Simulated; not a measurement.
# Sn2Se4, r2SCAN: a self-consistent calculation at fixed positions

Program: an electronic-structure code (development build), plane waves with its own PAW datasets. The cell is strained, with displaced atoms. It was generated, and needn't be a real material.

## Input

Lengths are in Å, energies in eV and positions fractional. Keys for the starting density, mixing and convergence are left out.

```yaml
crystal:
  lattice:
    - [5.410084, 3.150254, -0.053597]
    - [-1.825728, 3.188994, 0.000427]
    - [-0.04348, -0.02431, 6.094038]
  atoms:
    - { symbol: Sn, position: [0.987154, 0.995291, 0.995721] }
    - { symbol: Sn, position: [0.50404, 0.496227, 0.987116] }
    - { symbol: Se, position: [0.158673, 0.511919, 0.261856] }
    - { symbol: Se, position: [0.655411, 0.009239, 0.251232] }
    - { symbol: Se, position: [0.344039, 0.991666, 0.751517] }
    - { symbol: Se, position: [0.855362, 0.484219, 0.754299] }
kpoints:
  mp_grid: { grid: [3, 5, 3], shift: [0.5, 0.0, 0.5] }
magnetization:
  spin_polarized: false
scf:
  occupations: { method: fermi_dirac }
  lower_state_search: "off"
hamiltonian:
  pseudopotentials: { kind: paw }
  xc: r2scan
basis:
  ecutwfc: 500
```

## Result

- Free energy: -33991.2153 eV per cell, -5665.2026 eV per atom (its zero depends on the PAW datasets)
- Energy extrapolated to zero smearing: -33991.2138 eV per cell
- Valence electrons: 92
- k-points at the start of the run: 23
- Spin: not polarised

Electrons near each atom are the smooth valence density's integral over a sphere (radii in Å: Sn 1.40, Se 1.40). The spheres may overlap, only waves up to 11 Å⁻¹ are summed, and the values aren't ionic charges.

| Atom | Electrons |
|---|---|
| Sn 1 | 12.41 |
| Sn 2 | 12.40 |
| Se 3 | 15.10 |
| Se 4 | 15.17 |
| Se 5 | 15.21 |
| Se 6 | 15.27 |

Long-wave Fourier components of the smooth valence density, as its integral over the cell times exp(-iG·r), in electrons:

| h k l | d, Å | Re | Im |
|---|---|---|---|
| 1 0 0 | 6.260 | 0.55 | 0.46 |
| 0 0 1 | 6.093 | 23.0 | 1.22 |
| 1 0 -1 | 4.403 | -0.71 | 1.61 |
| 1 0 1 | 4.330 | 0.05 | 2.40 |
| 0 1 0 | 3.675 | 0.05 | -0.31 |
| 1 1 0 | 3.179 | -6.12 | 1.27 |
| 1 -1 0 | 3.159 | -11.4 | 0.76 |
| 0 1 1 | 3.147 | 1.30 | -0.49 |
| 0 1 -1 | 3.146 | -0.15 | 0.41 |
| 2 0 0 | 3.130 | 0.91 | 1.56 |
| 0 0 2 | 3.047 | -27.5 | 4.34 |
| 1 1 -1 | 2.828 | -20.7 | -0.44 |
| 1 -1 -1 | 2.814 | -17.2 | -0.92 |
| 1 1 1 | 2.809 | 51.3 | -0.04 |

This state isn't known to be the ground state.
